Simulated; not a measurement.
# In2B2O6, r2SCAN: a self-consistent calculation at fixed positions

Program: an electronic-structure code (development build), plane waves with its own PAW datasets. The cell is a crystal's, with a point defect. It was generated, and needn't be a real material. It carries a charge of -1 e.

## Input

Lengths are in Å, energies in eV and positions fractional. Keys for the starting density, mixing and convergence are left out.

```yaml
crystal:
  lattice:
    - [2.378346, 4.079813, 0.08148]
    - [-2.434958, 4.112498, -0.052516]
    - [-2.273079, 1.399572, 5.150077]
  atoms:
    - { symbol: In, position: [0.989593, 0.006005, 0.007111] }
    - { symbol: In, position: [0.4976, 0.003289, 0.496356] }
    - { symbol: B, position: [0.964606, 0.781975, 0.746169] }
    - { symbol: O, position: [0.251071, 0.221981, 0.747408] }
    - { symbol: O, position: [0.526723, 0.51137, 0.740504] }
    - { symbol: O, position: [0.037239, 0.19741, 0.244595] }
    - { symbol: O, position: [0.752507, 0.774036, 0.255618] }
    - { symbol: O, position: [0.457105, 0.501175, 0.234146] }
    - { symbol: B, position: [0.251687, 0.499751, 0.74457] }
    - { symbol: O, position: [0.755501, 0.514183, 0.243063] }
kpoints:
  mp_grid: { grid: [5, 5, 4], shift: [0.0, 0.0, 0.0] }
magnetization:
  spin_polarized: false
scf:
  occupations: { method: tetrahedron }
  lower_state_search: "off"
hamiltonian:
  pseudopotentials: { kind: paw }
  xc: r2scan
total_charge: -1
basis:
  ecutwfc: 500
```

## Result

- Free energy: -14921.9796 eV per cell, -1492.1980 eV per atom (its zero depends on the PAW datasets)
- Valence electrons: 69
- k-points at the start of the run: 51
- Spin: not polarised

Electrons near each atom are the smooth valence density's integral over a sphere (radii in Å: In 1.40, B 1.15, O 0.95). The spheres may overlap, only waves up to 11 Å⁻¹ are summed, and the values aren't ionic charges.

| Atom | Electrons |
|---|---|
| In 1 | 11.94 |
| In 2 | 11.90 |
| B 3 | 3.41 |
| O 4 | 6.01 |
| O 5 | 5.99 |
| O 6 | 5.87 |
| O 7 | 6.17 |
| O 8 | 5.82 |
| B 9 | 5.64 |
| O 10 | 6.30 |

Long-wave Fourier components of the smooth valence density, as the integral over the cell of the density times exp(-iG·r), in electrons:

| h k l | d, Å | Re | Im |
|---|---|---|---|
| 0 0 1 | 5.206 | 0.20 | -6.40 |
| 1 0 0 | 4.036 | -2.82 | 2.18 |
| 0 1 1 | 3.987 | 2.91 | 0.74 |
| 1 1 0 | 3.954 | -0.22 | -5.27 |
| 0 1 0 | 3.749 | 5.06 | -2.43 |
| 1 1 1 | 3.639 | 8.89 | -0.24 |
| 1 0 -1 | 3.570 | 4.86 | 4.01 |
| 1 0 1 | 2.910 | 25.3 | -3.09 |
| 1 1 -1 | 2.816 | 21.9 | 0.03 |
| 0 1 2 | 2.790 | 23.8 | 3.28 |
| 0 0 2 | 2.603 | -12.5 | -2.14 |
| 0 1 -1 | 2.555 | -3.20 | -1.39 |
| 1 1 2 | 2.493 | -0.16 | 3.54 |
| 1 0 -2 | 2.430 | 2.64 | -1.07 |

This state isn't known to be the ground state.
